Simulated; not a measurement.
# Y2F2Cl2, PBE: a self-consistent calculation at fixed positions

Program: an electronic-structure code (development build), plane waves with its own PAW datasets. The cell is a known structure type with other elements put in, then strained and with its atoms displaced. It was generated, and needn't be a real material.

## Input

Lengths are in Å, energies in eV and positions fractional. Keys for the starting density, mixing and convergence are left out.

```yaml
crystal:
  lattice:
    - [4.18353, -0.037279, 0.03025]
    - [-2.124049, 3.606699, -0.040498]
    - [-2.052361, 1.166074, 6.877491]
  atoms:
    - { symbol: "Y", position: [0.250175, 0.753176, 0.734955] }
    - { symbol: "Y", position: [0.733848, 0.245594, 0.256475] }
    - { symbol: F, position: [0.348275, 0.609529, 0.129711] }
    - { symbol: F, position: [0.627759, 0.351783, 0.872825] }
    - { symbol: Cl, position: [0.12268, 0.929794, 0.321568] }
    - { symbol: Cl, position: [0.903945, 0.098619, 0.643867] }
kpoints:
  mp_grid: { grid: [5, 5, 3], shift: [0.0, 0.5, 0.0] }
magnetization:
  spin_polarized: false
scf:
  occupations: { method: fermi_dirac }
  lower_state_search: "off"
hamiltonian:
  pseudopotentials: { kind: paw }
  xc: pbe
basis:
  ecutwfc: 420
```

## Result

- Free energy: -11480.2069 eV per cell, -1913.3678 eV per atom (its zero depends on the PAW datasets)
- Energy extrapolated to zero smearing: -11480.1587 eV per cell
- Valence electrons: 50
- k-points at the start of the run: 38
- Spin: not polarised

Electrons near each atom are the smooth valence density's integral over a sphere (radii in Å: Y 1.40, F 0.96, Cl 1.28). The spheres may overlap, only waves up to 11 Å⁻¹ are summed, and the values aren't ionic charges.

| Atom | Electrons |
|---|---|
| Y 1 | 9.07 |
| Y 2 | 9.15 |
| F 3 | 6.70 |
| F 4 | 6.69 |
| Cl 5 | 6.57 |
| Cl 6 | 6.54 |

Long-wave Fourier components of the smooth valence density, as its integral over the cell times exp(-iG·r), in electrons:

| h k l | d, Å | Re | Im |
|---|---|---|---|
| 0 0 1 | 6.900 | 1.48 | -0.83 |
| 1 -1 -1 | 3.575 | -3.04 | -0.14 |
| 0 1 0 | 3.543 | -0.48 | -1.66 |
| 1 0 0 | 3.536 | -1.62 | -1.13 |
| 1 -1 0 | 3.457 | -10.6 | -0.52 |
| 0 0 2 | 3.450 | -16.2 | -1.45 |
| 1 0 -1 | 3.383 | -9.45 | -0.40 |
| 0 1 1 | 3.375 | -11.6 | -0.32 |
| 0 1 -1 | 2.968 | -6.44 | -0.44 |
| 1 0 1 | 2.955 | -6.99 | -0.11 |
| 1 -1 -2 | 2.951 | -7.17 | 1.70 |
| 1 -1 1 | 2.761 | 0.93 | -0.96 |
| 1 0 -2 | 2.703 | 4.68 | 2.46 |
| 0 1 2 | 2.693 | 3.78 | 0.27 |

This state isn't known to be the ground state.
